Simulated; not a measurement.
# K2SbF6Mo, PBE with spin-orbit coupling: a self-consistent calculation at fixed positions

Program: an electronic-structure code (development build), plane waves with its own PAW datasets. The cell is a known structure type with other elements put in, at an estimated volume. It was generated, and needn't be a real material.

## Input

Lengths are in Å, energies in eV and positions fractional. Keys for the starting density, mixing and convergence are left out.

```yaml
crystal:
  lattice:
    - [0.0, 4.286519, 4.286519]
    - [4.286519, 0.0, 4.286519]
    - [4.286519, 4.286519, 0.0]
  atoms:
    - { symbol: K, position: [0.25, 0.25, 0.25] }
    - { symbol: K, position: [0.75, 0.75, 0.75] }
    - { symbol: Sb, position: [0.5, 0.5, 0.5] }
    - { symbol: F, position: [0.76, 0.24, 0.24] }
    - { symbol: F, position: [0.24, 0.76, 0.24] }
    - { symbol: F, position: [0.24, 0.76, 0.76] }
    - { symbol: F, position: [0.76, 0.24, 0.76] }
    - { symbol: F, position: [0.24, 0.24, 0.76] }
    - { symbol: F, position: [0.76, 0.76, 0.24] }
    - { symbol: Mo, position: [0.0, 0.0, 0.0] }
kpoints:
  mp_grid: { grid: [4, 4, 4], shift: [0.0, 0.0, 0.0] }
magnetization:
  noncollinear: true
  spin_orbit: true
scf:
  occupations: { method: fermi_dirac }
hamiltonian:
  pseudopotentials: { kind: paw_fr }
  xc: pbe
basis:
  ecutwfc: 420
```

## Result

- Free energy: -19370.6327 eV per cell, -1937.0633 eV per atom (its zero depends on the PAW datasets)
- Energy extrapolated to zero smearing: -19370.4772 eV per cell
- Valence electrons: 89
- k-points at the start of the run: 8
- Spin: spinor wavefunctions, with every site's spin moment under 0.01 μB

Electrons near each atom are the smooth valence density's integral over a sphere (radii in Å: K 1.40, Sb 1.40, F 0.96, Mo 1.40). The spheres may overlap, only waves up to 11 Å⁻¹ are summed, and the values aren't ionic charges.

| Atom | Electrons |
|---|---|
| K 1 | 7.82 |
| K 2 | 7.82 |
| Sb 3 | 13.06 |
| F 4 | 6.73 |
| F 5 | 6.73 |
| F 6 | 6.73 |
| F 7 | 6.73 |
| F 8 | 6.73 |
| F 9 | 6.73 |
| Mo 10 | 13.04 |

Long-wave Fourier components of the smooth valence density, as its integral over the cell times exp(-iG·r), in electrons:

| h k l | d, Å | Re | Im |
|---|---|---|---|
| 0 0 1 | 4.950 | 1.54 | 0.00 |
| 0 1 0 | 4.950 | 1.54 | 0.00 |
| 1 0 0 | 4.950 | 1.54 | 0.00 |
| 1 1 1 | 4.950 | 1.54 | 0.00 |
| 0 1 1 | 4.287 | 21.0 | 0.00 |
| 1 0 1 | 4.287 | 21.0 | 0.00 |
| 1 1 0 | 4.287 | 21.0 | 0.00 |
| 0 1 -1 | 3.031 | 16.1 | 0.00 |
| 1 0 -1 | 3.031 | 16.1 | 0.00 |
| 1 1 2 | 3.031 | 16.1 | 0.00 |
| 1 -1 0 | 3.031 | 16.1 | 0.00 |
| 1 2 1 | 3.031 | 16.1 | 0.00 |
| 2 1 1 | 3.031 | 16.1 | 0.00 |
| 1 1 -1 | 2.585 | -1.79 | 0.00 |

A later search on this cell and these settings reached a state 57 meV per atom lower, so the state above isn't the ground state.
